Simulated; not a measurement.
# CdCrF5, a composed functional: a self-consistent calculation at fixed positions

Program: an electronic-structure code (development build), plane waves with its own PAW datasets. The cell is a crystal's, with a point defect. It was generated, and needn't be a real material.

## Input

Lengths are in Å, energies in eV and positions fractional. Keys for the starting density, mixing and convergence are left out.

```yaml
crystal:
  lattice:
    - [2.613522, 4.46383, -0.01713]
    - [-2.612035, 4.462972, 0.005992]
    - [-0.021601, -2.98147, 4.774623]
  atoms:
    - { symbol: Cd, position: [0.494742, 0.509539, 0.500972] }
    - { symbol: Cr, position: [0.000769, 0.004615, 0.012221] }
    - { symbol: F, position: [0.231847, 0.620003, 0.780663] }
    - { symbol: F, position: [0.917465, 0.224981, 0.765009] }
    - { symbol: F, position: [0.626217, 0.937817, 0.770617] }
    - { symbol: F, position: [0.78015, 0.366606, 0.235553] }
    - { symbol: F, position: [0.36499, 0.091843, 0.229289] }
kpoints:
  mp_grid: { grid: [4, 4, 4], shift: [0.5, 0.0, 0.0] }
magnetization:
  spin_polarized: false
scf:
  occupations: { method: methfessel_paxton, width: 0.016 }
  lower_state_search: "off"
hamiltonian:
  pseudopotentials: { kind: paw }
  xc: { exchange: pbe, correlation: lyp }
basis:
  ecutwfc: 420
```

## Result

- Free energy: -15676.8498 eV per cell, -2239.5500 eV per atom (its zero depends on the PAW datasets)
- Energy extrapolated to zero smearing: -15676.8497 eV per cell
- Valence electrons: 69
- k-points at the start of the run: 32
- Spin: not polarised

Electrons near each atom are the smooth valence density's integral over a sphere (radii in Å: Cd 1.40, Cr 1.40, F 0.96). The spheres may overlap, only waves up to 11 Å⁻¹ are summed, and the values aren't ionic charges.

| Atom | Electrons |
|---|---|
| Cd 1 | 18.52 |
| Cr 2 | 14.05 |
| F 3 | 6.66 |
| F 4 | 6.66 |
| F 5 | 6.68 |
| F 6 | 6.70 |
| F 7 | 6.70 |

Long-wave Fourier components of the smooth valence density, as the integral over the cell of the density times exp(-iG·r), in electrons:

| h k l | d, Å | Re | Im |
|---|---|---|---|
| 0 0 1 | 4.771 | -1.13 | 5.69 |
| 0 1 0 | 4.309 | -1.77 | -7.05 |
| 1 0 0 | 4.291 | -6.28 | 2.23 |
| 1 1 -1 | 4.264 | 4.07 | -3.21 |
| 1 0 -1 | 3.831 | 25.1 | -3.65 |
| 0 1 -1 | 3.804 | 34.0 | -1.86 |
| 1 1 0 | 3.783 | 25.1 | -4.75 |
| 0 1 1 | 2.812 | 14.7 | -1.03 |
| 1 1 -2 | 2.795 | 24.3 | 3.22 |
| 1 0 1 | 2.791 | 21.3 | 3.34 |
| 1 -1 0 | 2.613 | 7.99 | 6.47 |
| 2 1 -1 | 2.586 | 7.10 | -4.10 |
| 1 2 -1 | 2.585 | 11.1 | 2.30 |
| 1 0 -2 | 2.427 | -3.15 | -2.50 |

This state isn't known to be the ground state. Spin polarisation was switched off, and a magnetic state may lie much lower.
